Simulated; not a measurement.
# K2Se4Nb2, r2SCAN: a self-consistent calculation at fixed positions

Program: an electronic-structure code (development build), plane waves with its own PAW datasets. The cell matches entry 1538427 of the Crystallography Open Database, at 0.994 times its volume per atom.

## Input

Lengths are in Å, energies in eV and positions fractional. Keys for the starting density, mixing and convergence are left out.

```yaml
crystal:
  lattice:
    - [3.47325, 0.0, 0.0]
    - [-1.736625, 3.007924, 0.0]
    - [0.0, 0.0, 17.006947]
  atoms:
    - { symbol: K, position: [0.0, 0.0, 0.0] }
    - { symbol: K, position: [0.0, 0.0, 0.5] }
    - { symbol: Se, position: [0.3333, 0.6667, 0.152] }
    - { symbol: Se, position: [0.6666, 0.3333, 0.652] }
    - { symbol: Se, position: [0.3333, 0.6667, 0.348] }
    - { symbol: Se, position: [0.6667, 0.3334, 0.848] }
    - { symbol: Nb, position: [0.0, 0.0, 0.25], spin: 1.0 }
    - { symbol: Nb, position: [0.0, 0.0, 0.75], spin: 1.0 }
kpoints:
  mp_grid: { grid: [6, 6, 1], shift: [0.0, 0.0, 0.5] }
magnetization:
  spin_polarized: true
scf:
  occupations: { method: fermi_dirac }
hamiltonian:
  pseudopotentials: { kind: paw }
  xc: r2scan
basis:
  ecutwfc: 500
```

## Result

- Free energy: -34133.8341 eV per cell, -4266.7293 eV per atom (its zero depends on the PAW datasets)
- Energy extrapolated to zero smearing: -34133.8328 eV per cell
- Valence electrons: 108
- k-points at the start of the run: 13
- Spin: collinear, with every site's spin moment under 0.01 μB

Electrons near each atom are the smooth valence density's integral over a sphere (radii in Å: K 1.40, Se 1.40, Nb 1.40). The spheres may overlap, only waves up to 11 Å⁻¹ are summed, and the values aren't ionic charges.

| Atom | Electrons |
|---|---|
| K 1 | 7.89 |
| K 2 | 7.89 |
| Se 3 | 15.26 |
| Se 4 | 15.26 |
| Se 5 | 15.26 |
| Se 6 | 15.26 |
| Nb 7 | 11.39 |
| Nb 8 | 11.39 |

Long-wave Fourier components of the smooth valence density, as its integral over the cell times exp(-iG·r), in electrons:

| h k l | d, Å | Re | Im |
|---|---|---|---|
| 0 0 2 | 8.504 | -27.7 | 0.00 |
| 0 0 4 | 4.252 | -9.95 | 0.00 |
| 0 1 0 | 3.008 | 1.78 | 0.00 |
| 1 0 0 | 3.008 | 1.78 | 0.00 |
| 1 -1 0 | 3.008 | 1.77 | -0.01 |
| 0 1 1 | 2.962 | 30.6 | 0.00 |
| 0 1 -1 | 2.962 | -30.6 | 0.01 |
| 1 0 1 | 2.962 | -30.6 | 0.00 |
| 1 0 -1 | 2.962 | 30.6 | 0.01 |
| 1 -1 1 | 2.962 | 30.6 | 0.01 |
| 1 -1 -1 | 2.962 | -30.6 | -0.01 |
| 0 1 2 | 2.836 | 3.95 | -0.01 |
| 0 1 -2 | 2.836 | 3.95 | 0.00 |
| 1 0 2 | 2.836 | 3.95 | 0.01 |

This state isn't known to be the ground state.
